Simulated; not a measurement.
# W2Ru6, PBE: a self-consistent calculation at fixed positions

Program: an electronic-structure code (development build), plane waves with its own PAW datasets. The cell is a known structure type with other elements put in, at an estimated volume. It was generated, and needn't be a real material.

## Input

Lengths are in Å, energies in eV and positions fractional. Keys for the starting density, mixing and convergence are left out.

```yaml
crystal:
  lattice:
    - [5.467331, 0.0, 0.0]
    - [-2.733665, 4.734851, 0.0]
    - [0.0, 0.0, 4.361432]
  atoms:
    - { symbol: W, position: [0.3333, 0.6667, 0.25] }
    - { symbol: W, position: [0.6666, 0.3333, 0.75] }
    - { symbol: Ru, position: [0.833, 0.666, 0.25] }
    - { symbol: Ru, position: [0.167, 0.833, 0.75] }
    - { symbol: Ru, position: [0.334, 0.167, 0.25] }
    - { symbol: Ru, position: [0.167, 0.334, 0.75] }
    - { symbol: Ru, position: [0.833, 0.167, 0.25] }
    - { symbol: Ru, position: [0.666, 0.833, 0.75] }
kpoints:
  mp_grid: { grid: [4, 4, 4], shift: [0.0, 0.0, 0.5] }
magnetization:
  spin_polarized: false
scf:
  occupations: { method: fermi_dirac, width: 0.0243 }
  lower_state_search: "off"
hamiltonian:
  pseudopotentials: { kind: paw }
  xc: pbe
basis:
  ecutwfc: 420
```

## Result

- Free energy: -56042.1951 eV per cell, -7005.2744 eV per atom (its zero depends on the PAW datasets)
- Energy extrapolated to zero smearing: -56042.1857 eV per cell
- Valence electrons: 124
- k-points at the start of the run: 14
- Spin: not polarised

Electrons near each atom are the smooth valence density's integral over a sphere (radii in Å: W 1.40, Ru 1.40). The spheres may overlap, only waves up to 11 Å⁻¹ are summed, and the values aren't ionic charges.

| Atom | Electrons |
|---|---|
| W 1 | 12.65 |
| W 2 | 12.65 |
| Ru 3 | 15.46 |
| Ru 4 | 15.46 |
| Ru 5 | 15.46 |
| Ru 6 | 15.46 |
| Ru 7 | 15.46 |
| Ru 8 | 15.46 |

Long-wave Fourier components of the smooth valence density, as its integral over the cell times exp(-iG·r), in electrons:

| h k l | d, Å | Re | Im |
|---|---|---|---|
| 0 1 0 | 4.735 | 2.11 | 0.00 |
| 1 0 0 | 4.735 | 2.10 | 0.00 |
| 1 -1 0 | 4.735 | 2.10 | 0.00 |
| 0 1 1 | 3.208 | -4.18 | 0.00 |
| 0 1 -1 | 3.208 | 4.18 | 0.00 |
| 1 0 1 | 3.208 | 4.18 | 0.00 |
| 1 0 -1 | 3.208 | -4.18 | 0.00 |
| 1 -1 1 | 3.208 | -4.18 | 0.00 |
| 1 -1 -1 | 3.208 | 4.18 | 0.00 |
| 1 1 0 | 2.734 | -4.56 | 0.00 |
| 1 -2 0 | 2.734 | -4.56 | 0.00 |
| 2 -1 0 | 2.734 | -4.56 | 0.01 |
| 0 2 0 | 2.367 | -27.4 | 0.00 |
| 2 0 0 | 2.367 | -27.4 | 0.00 |

This state isn't known to be the ground state.
